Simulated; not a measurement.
# Ag3Ca3As3, r2SCAN: a self-consistent calculation at fixed positions

Program: an electronic-structure code (development build), plane waves with its own PAW datasets. The cell is a slab in vacuum. It was generated, and needn't be a real material.

## Input

Lengths are in Å, energies in eV and positions fractional. Keys for the starting density, mixing and convergence are left out.

```yaml
crystal:
  lattice:
    - [7.362963, 0.0, 0.0]
    - [3.665168, 7.721964, 0.0]
    - [0.0, 0.0, 20.35086929]
  atoms:
    - { symbol: Ag, position: [0.939991, 0.390565, 0.47769771] }
    - { symbol: Ag, position: [0.10631, 0.055217, 0.58232742] }
    - { symbol: Ag, position: [0.672887, 0.26485, 0.53174535] }
    - { symbol: Ca, position: [0.88372, 0.799217, 0.51489613] }
    - { symbol: Ca, position: [0.467569, 0.68112, 0.55472283] }
    - { symbol: Ca, position: [0.422486, 0.070052, 0.44703887] }
    - { symbol: As, position: [0.243462, 0.464105, 0.47683625] }
    - { symbol: As, position: [0.64428, 0.684339, 0.41767258] }
    - { symbol: As, position: [0.000431, 0.037546, 0.45067352] }
kpoints:
  mp_grid: { grid: [3, 3, 1], shift: [0.5, 0.5, 0.0] }
magnetization:
  spin_polarized: false
scf:
  occupations: { method: fermi_dirac, width: 0.012 }
  lower_state_search: "off"
hamiltonian:
  pseudopotentials: { kind: paw }
  xc: r2scan
efield:
  axis: 3
  dipole_correction: true
basis:
  ecutwfc: 500
```

## Result

- Free energy: -42868.7925 eV per cell, -4763.1992 eV per atom (its zero depends on the PAW datasets)
- Energy extrapolated to zero smearing: -42868.7910 eV per cell
- Valence electrons: 132
- k-points at the start of the run: 5
- Spin: not polarised

Electrons near each atom are the smooth valence density's integral over a sphere (radii in Å: Ag 1.40, Ca 1.40, As 1.40). The spheres may overlap, only waves up to 11 Å⁻¹ are summed, and the values aren't ionic charges.

| Atom | Electrons |
|---|---|
| Ag 1 | 18.00 |
| Ag 2 | 17.91 |
| Ag 3 | 17.93 |
| Ca 4 | 8.39 |
| Ca 5 | 8.29 |
| Ca 6 | 8.30 |
| As 7 | 13.87 |
| As 8 | 13.81 |
| As 9 | 13.83 |

Long-wave Fourier components of the smooth valence density, as its integral over the cell times exp(-iG·r), in electrons:

| h k l | d, Å | Re | Im |
|---|---|---|---|
| 0 0 1 | 20.351 | -123 | -2.74 |
| 0 0 2 | 10.175 | 100 | 5.49 |
| 0 1 0 | 7.722 | 2.40 | -15.9 |
| 0 1 1 | 7.220 | 5.03 | 23.4 |
| 0 1 -1 | 7.220 | -5.75 | 9.35 |
| 0 0 3 | 6.784 | -69.1 | -8.12 |
| 1 0 0 | 6.652 | 18.2 | 7.85 |
| 1 1 0 | 6.641 | 13.2 | -24.7 |
| 1 0 1 | 6.323 | -12.1 | -4.87 |
| 1 0 -1 | 6.323 | -22.9 | -10.8 |
| 1 1 1 | 6.313 | -12.0 | 33.0 |
| 1 1 -1 | 6.313 | -12.2 | 8.23 |
| 0 1 2 | 6.151 | -13.6 | -29.0 |
| 0 1 -2 | 6.151 | 3.50 | -5.86 |

This state isn't known to be the ground state.
